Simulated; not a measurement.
# O2SLa2, a composed functional: a self-consistent calculation at fixed positions

Program: an electronic-structure code (development build), plane waves with its own PAW datasets. The cell is a known structure type with other elements put in, at an estimated volume. It was generated, and needn't be a real material.

## Input

Lengths are in Å, energies in eV and positions fractional. Keys for the starting density, mixing and convergence are left out.

```yaml
crystal:
  lattice:
    - [4.050872, 0.0, 0.0]
    - [-2.025436, 3.508162, 0.0]
    - [0.0, 0.0, 6.970457]
  atoms:
    - { symbol: O, position: [0.3333, 0.6667, 0.64] }
    - { symbol: O, position: [0.6667, 0.3333, 0.36] }
    - { symbol: S, position: [0.0, 0.0, 0.0] }
    - { symbol: La, position: [0.3333, 0.6667, 0.29] }
    - { symbol: La, position: [0.6667, 0.3333, 0.71] }
kpoints:
  mp_grid: { grid: [3, 3, 2], shift: [0, 0, 0] }
magnetization:
  spin_polarized: false
scf:
  occupations: { method: fermi_dirac }
hamiltonian:
  pseudopotentials: { kind: paw }
  xc:
    exchange: hjs_pbesol
    correlation: pbesol
    exx: { coeff: 0.342, omega: 0.231 }
basis:
  ecutwfc: 420
```

## Result

The hybrid ran on the mesh above. Its free energy and density were then corrected to a 5×5×3 mesh, by adding the change that a PBEsol run showed between the two meshes.

- Free energy: -14430.2559 eV per cell, -2886.0512 eV per atom (its zero depends on the PAW datasets)
- Valence electrons: 40
- k-points at the start of the run: 8
- Spin: not polarised

Electrons near each atom are the smooth valence density's integral over a sphere (radii in Å: O 0.95, S 1.32, La 1.40). The spheres may overlap, only waves up to 11 Å⁻¹ are summed, and the values aren't ionic charges.

| Atom | Electrons |
|---|---|
| O 1 | 5.74 |
| O 2 | 5.74 |
| S 3 | 5.38 |
| La 4 | 8.18 |
| La 5 | 8.18 |

Long-wave Fourier components of the smooth valence density, as its integral over the cell times exp(-iG·r), in electrons:

| h k l | d, Å | Re | Im |
|---|---|---|---|
| 0 0 1 | 6.971 | -6.36 | 0.00 |
| 0 1 0 | 3.508 | -6.76 | 0.00 |
| 1 0 0 | 3.508 | -6.76 | 0.00 |
| 1 -1 0 | 3.508 | -6.77 | 0.00 |
| 0 0 2 | 3.485 | -7.25 | 0.00 |
| 0 1 1 | 3.134 | 7.98 | 0.00 |
| 0 1 -1 | 3.134 | 6.19 | 0.00 |
| 1 0 1 | 3.134 | 6.19 | 0.00 |
| 1 0 -1 | 3.134 | 7.98 | 0.00 |
| 1 -1 1 | 3.134 | 7.99 | 0.00 |
| 1 -1 -1 | 3.134 | 6.20 | 0.00 |
| 0 1 2 | 2.473 | 9.16 | 0.00 |
| 0 1 -2 | 2.473 | 0.42 | 0.00 |
| 1 0 2 | 2.473 | 0.42 | 0.00 |

This state isn't known to be the ground state.
